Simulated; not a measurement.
# Co2O4H2, PBE: a self-consistent calculation at fixed positions

Program: an electronic-structure code (development build), plane waves with its own PAW datasets. The cell is disordered. It was generated, and needn't be a real material.

## Input

Lengths are in Å, energies in eV and positions fractional. Keys for the starting density, mixing and convergence are left out.

```yaml
crystal:
  lattice:
    - [4.017199, -0.234257, 0.067809]
    - [0.582337, 4.068556, -0.751759]
    - [0.471969, 0.451856, 4.185667]
  atoms:
    - { symbol: Co, position: [0.644463, 0.657591, 0.530603] }
    - { symbol: Co, position: [0.013446, 0.144866, 0.729646] }
    - { symbol: O, position: [0.532019, 0.844784, 0.050212] }
    - { symbol: O, position: [0.462033, 0.178886, 0.360028] }
    - { symbol: O, position: [0.323881, 0.438097, 0.049287] }
    - { symbol: O, position: [0.903556, 0.025929, 0.232475] }
    - { symbol: H, position: [0.92386, 0.434628, 0.135948] }
    - { symbol: H, position: [0.14321, 0.68243, 0.541211] }
kpoints:
  mp_grid: { grid: [5, 4, 4], shift: [0.5, 0.5, 0.5] }
magnetization:
  spin_polarized: false
scf:
  occupations: { method: fermi_dirac }
  lower_state_search: "off"
hamiltonian:
  pseudopotentials: { kind: paw }
  xc: pbe
basis:
  ecutwfc: 420
```

## Result

- Free energy: -12535.4582 eV per cell, -1566.9323 eV per atom (its zero depends on the PAW datasets)
- Energy extrapolated to zero smearing: -12535.3069 eV per cell
- Valence electrons: 60
- k-points at the start of the run: 40
- Spin: not polarised

Electrons near each atom are the smooth valence density's integral over a sphere (radii in Å: Co 1.39, O 0.95, H 0.66). The spheres may overlap, only waves up to 11 Å⁻¹ are summed, and the values aren't ionic charges.

| Atom | Electrons |
|---|---|
| Co 1 | 16.20 |
| Co 2 | 16.14 |
| O 3 | 5.32 |
| O 4 | 5.34 |
| O 5 | 5.32 |
| O 6 | 5.38 |
| H 7 | 0.48 |
| H 8 | 0.54 |

Long-wave Fourier components of the smooth valence density, as the integral over the cell of the density times exp(-iG·r), in electrons:

| h k l | d, Å | Re | Im |
|---|---|---|---|
| 0 0 1 | 4.195 | -9.12 | 4.56 |
| 0 1 0 | 4.155 | 5.20 | -1.95 |
| 1 0 0 | 3.979 | -1.29 | 7.76 |
| 1 0 1 | 3.089 | 3.35 | 1.29 |
| 0 1 -1 | 3.059 | -1.00 | -6.95 |
| 1 1 0 | 3.008 | 1.15 | -15.8 |
| 0 1 1 | 2.856 | 7.77 | -3.88 |
| 1 -1 0 | 2.756 | 22.5 | 14.7 |
| 1 0 -1 | 2.720 | 2.80 | -21.8 |
| 1 1 1 | 2.500 | 17.1 | 15.3 |
| 1 -1 1 | 2.459 | -16.3 | 13.6 |
| 1 1 -1 | 2.393 | -12.7 | 5.55 |
| 1 -1 -1 | 2.174 | -2.70 | -1.45 |
| 0 0 2 | 2.098 | 1.33 | -8.10 |

This state isn't known to be the ground state. Spin polarisation was switched off, and a magnetic state may lie much lower.
